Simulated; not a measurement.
# CdSnSr2S4Mn, r2SCAN: a self-consistent calculation at fixed positions

Program: an electronic-structure code (development build), plane waves with its own PAW datasets. The cell is a crystal's, with a point defect. It was generated, and needn't be a real material.

## Input

Lengths are in Å, energies in eV and positions fractional. Keys for the starting density, mixing and convergence are left out.

```yaml
crystal:
  lattice:
    - [4.854024, 4.952212, 0.042706]
    - [4.700479, -4.800933, -0.013157]
    - [4.769675, 0.048029, -5.117531]
  atoms:
    - { symbol: Cd, position: [0.027277, 0.986252, 0.459683] }
    - { symbol: Sn, position: [0.31075, 0.775494, 0.978808] }
    - { symbol: Sr, position: [0.78557, 0.192874, 0.009711] }
    - { symbol: Sr, position: [0.561524, 0.497777, 0.497132] }
    - { symbol: S, position: [0.629655, 0.858125, 0.94794] }
    - { symbol: S, position: [0.135771, 0.380163, 0.042705] }
    - { symbol: S, position: [0.331828, 0.066769, 0.536885] }
    - { symbol: S, position: [0.930859, 0.68289, 0.41129] }
    - { symbol: Mn, position: [0.162149, 0.033189, 0.07498] }
kpoints:
  mp_grid: { grid: [3, 3, 4], shift: [0.0, 0.0, 0.0] }
magnetization:
  spin_polarized: false
scf:
  occupations: { method: fermi_dirac }
  lower_state_search: "off"
hamiltonian:
  pseudopotentials: { kind: paw }
  xc: r2scan
basis:
  ecutwfc: 500
```

## Result

- Free energy: -28946.2407 eV per cell, -3216.2490 eV per atom (its zero depends on the PAW datasets)
- Energy extrapolated to zero smearing: -28946.1543 eV per cell
- Valence electrons: 93
- k-points at the start of the run: 19
- Spin: not polarised

Electrons near each atom are the smooth valence density's integral over a sphere (radii in Å: Cd 1.40, Sn 1.40, Sr 1.40, S 1.32, Mn 1.40). The spheres may overlap, only waves up to 11 Å⁻¹ are summed, and the values aren't ionic charges.

| Atom | Electrons |
|---|---|
| Cd 1 | 19.02 |
| Sn 2 | 12.67 |
| Sr 3 | 8.04 |
| Sr 4 | 8.10 |
| S 5 | 5.57 |
| S 6 | 5.44 |
| S 7 | 5.29 |
| S 8 | 5.69 |
| Mn 9 | 15.36 |

Long-wave Fourier components of the smooth valence density, as its integral over the cell times exp(-iG·r), in electrons:

| h k l | d, Å | Re | Im |
|---|---|---|---|
| 1 0 0 | 5.774 | 16.7 | -17.5 |
| 1 0 1 | 5.716 | -11.6 | -24.2 |
| 0 1 1 | 5.632 | 1.56 | -7.12 |
| 0 1 0 | 5.609 | 29.6 | 5.89 |
| 0 0 1 | 5.132 | 6.73 | -10.5 |
| 1 -1 0 | 4.875 | 15.6 | -10.4 |
| 1 1 1 | 4.775 | -7.46 | -16.1 |
| 1 -1 -1 | 3.554 | -18.5 | 24.4 |
| 1 -1 1 | 3.515 | -30.5 | 7.76 |
| 1 1 0 | 3.503 | 24.8 | -17.7 |
| 1 1 2 | 3.489 | 14.7 | -9.88 |
| 2 0 1 | 3.466 | -39.4 | -6.57 |
| 0 2 1 | 3.359 | -25.6 | -4.76 |
| 1 0 -1 | 3.082 | -3.06 | -0.31 |

This state isn't known to be the ground state.
